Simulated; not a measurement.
# La6I6Ru2, r2SCAN: a self-consistent calculation at fixed positions

Program: an electronic-structure code (development build), plane waves with its own PAW datasets. The cell is strained, with displaced atoms. It was generated, and needn't be a real material.

## Input

Lengths are in Å, energies in eV and positions fractional. Keys for the starting density, mixing and convergence are left out.

```yaml
crystal:
  lattice:
    - [9.07504907, -0.07646762, -0.09144327]
    - [-0.03557713, 4.27964183, 0.01869152]
    - [-0.84615604, 0.05973783, 12.09717919]
  atoms:
    - { symbol: La, position: [0.10162359, 0.2536762, 0.88993568] }
    - { symbol: La, position: [0.90973822, 0.76768567, 0.09802813] }
    - { symbol: La, position: [0.10803651, 0.2468511, 0.33592076] }
    - { symbol: La, position: [0.87373215, 0.74279186, 0.65670506] }
    - { symbol: La, position: [0.33040012, 0.7346415, 0.11579966] }
    - { symbol: La, position: [0.67540987, 0.24875941, 0.87287338] }
    - { symbol: I, position: [0.3798859, 0.72392208, 0.8644991] }
    - { symbol: I, position: [0.59280884, 0.24855758, 0.15063269] }
    - { symbol: I, position: [0.38157751, 0.72304169, 0.38316164] }
    - { symbol: I, position: [0.60676408, 0.24126279, 0.60854618] }
    - { symbol: I, position: [0.13931352, 0.26617785, 0.62229251] }
    - { symbol: I, position: [0.85832569, 0.76043955, 0.37808563] }
    - { symbol: Ru, position: [0.1252253, 0.25714563, 0.13073151] }
    - { symbol: Ru, position: [0.87976601, 0.74591791, 0.8616049] }
kpoints:
  mp_grid: { grid: [2, 4, 2], shift: [0.5, 0.0, 0.5] }
magnetization:
  spin_polarized: false
scf:
  occupations: { method: fermi_dirac }
  lower_state_search: "off"
hamiltonian:
  pseudopotentials: { kind: paw }
  xc: r2scan
basis:
  ecutwfc: 500
```

## Result

- Free energy: -94554.8283 eV per cell, -6753.9163 eV per atom (its zero depends on the PAW datasets)
- Energy extrapolated to zero smearing: -94554.7189 eV per cell
- Valence electrons: 200
- k-points at the start of the run: 8
- Spin: not polarised

Electrons near each atom are the smooth valence density's integral over a sphere (radii in Å: La 1.40, I 1.40, Ru 1.40). The spheres may overlap, only waves up to 11 Å⁻¹ are summed, and the values aren't ionic charges.

| Atom | Electrons |
|---|---|
| La 1 | 8.31 |
| La 2 | 8.31 |
| La 3 | 8.38 |
| La 4 | 8.40 |
| La 5 | 8.31 |
| La 6 | 8.27 |
| I 7 | 15.21 |
| I 8 | 15.17 |
| I 9 | 15.16 |
| I 10 | 15.16 |
| I 11 | 15.17 |
| I 12 | 15.19 |
| Ru 13 | 15.52 |
| Ru 14 | 15.53 |

Long-wave Fourier components of the smooth valence density, as its integral over the cell times exp(-iG·r), in electrons:

| h k l | d, Å | Re | Im |
|---|---|---|---|
| 0 0 1 | 12.088 | 12.6 | -0.22 |
| 1 0 0 | 9.046 | 14.0 | -2.83 |
| 1 0 -1 | 7.536 | 13.9 | -5.74 |
| 1 0 1 | 6.980 | -10.2 | -1.26 |
| 0 0 2 | 6.044 | -6.48 | 0.72 |
| 1 0 -2 | 5.221 | -0.10 | -3.47 |
| 1 0 2 | 4.850 | -3.64 | 0.45 |
| 2 0 0 | 4.523 | 4.32 | 1.33 |
| 2 0 -1 | 4.351 | 2.43 | 5.15 |
| 0 1 0 | 4.279 | -4.98 | -0.31 |
| 2 0 1 | 4.129 | 2.09 | -2.10 |
| 0 1 1 | 4.045 | 0.69 | -0.28 |
| 0 0 3 | 4.029 | -13.1 | 2.15 |
| 0 1 -1 | 4.023 | -1.42 | 2.62 |

This state isn't known to be the ground state.
